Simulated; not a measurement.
# W2, PBE: a self-consistent calculation at fixed positions

Program: an electronic-structure code (development build), plane waves with its own PAW datasets. The cell is a known structure type with other elements put in, then strained and with its atoms displaced. It was generated, and needn't be a real material.

## Input

Lengths are in Å, energies in eV and positions fractional. Keys for the starting density, mixing and convergence are left out.

```yaml
crystal:
  lattice:
    - [1.536809, 2.404726, -0.074961]
    - [-1.585831, 2.43303, 0.059501]
    - [-0.213315, -0.014161, 5.036235]
  atoms:
    - { symbol: W, position: [0.351208, 0.290781, 0.26153] }
    - { symbol: W, position: [0.612722, 0.635727, 0.746079] }
kpoints:
  mp_grid: { grid: [7, 7, 4], shift: [0.5, 0.5, 0.5] }
magnetization:
  spin_polarized: false
scf:
  occupations: { method: fermi_dirac }
  lower_state_search: "off"
hamiltonian:
  pseudopotentials: { kind: paw }
  xc: pbe
basis:
  ecutwfc: 420
```

## Result

- Free energy: -20768.1998 eV per cell, -10384.0999 eV per atom (its zero depends on the PAW datasets)
- Energy extrapolated to zero smearing: -20768.1619 eV per cell
- Valence electrons: 28
- k-points at the start of the run: 98
- Spin: not polarised

Electrons near each atom are the smooth valence density's integral over a sphere (radii in Å: W 1.40). The spheres may overlap, only waves up to 11 Å⁻¹ are summed, and the values aren't ionic charges.

| Atom | Electrons |
|---|---|
| W 1 | 12.26 |
| W 2 | 12.26 |

Long-wave Fourier components of the smooth valence density, as its integral over the cell times exp(-iG·r), in electrons:

| h k l | d, Å | Re | Im |
|---|---|---|---|
| 0 0 1 | 5.022 | -1.06 | 0.03 |
| 0 1 0 | 2.642 | -5.66 | -1.33 |
| 1 0 0 | 2.595 | -8.19 | -0.93 |
| 0 0 2 | 2.511 | -11.4 | 0.55 |
| 1 1 0 | 2.418 | -3.28 | -1.18 |
| 0 1 1 | 2.407 | -9.04 | -1.90 |
| 1 0 -1 | 2.380 | 8.03 | 1.11 |
| 0 1 -1 | 2.275 | 8.55 | 2.23 |
| 1 0 1 | 2.238 | -6.57 | -0.59 |
| 1 1 -1 | 2.185 | -7.80 | -3.01 |
| 1 1 1 | 2.173 | 8.15 | 2.70 |
| 0 1 2 | 1.886 | 3.71 | 0.69 |
| 1 0 -2 | 1.876 | 4.03 | 0.65 |
| 0 1 -2 | 1.761 | 2.17 | 0.62 |

This state isn't known to be the ground state.
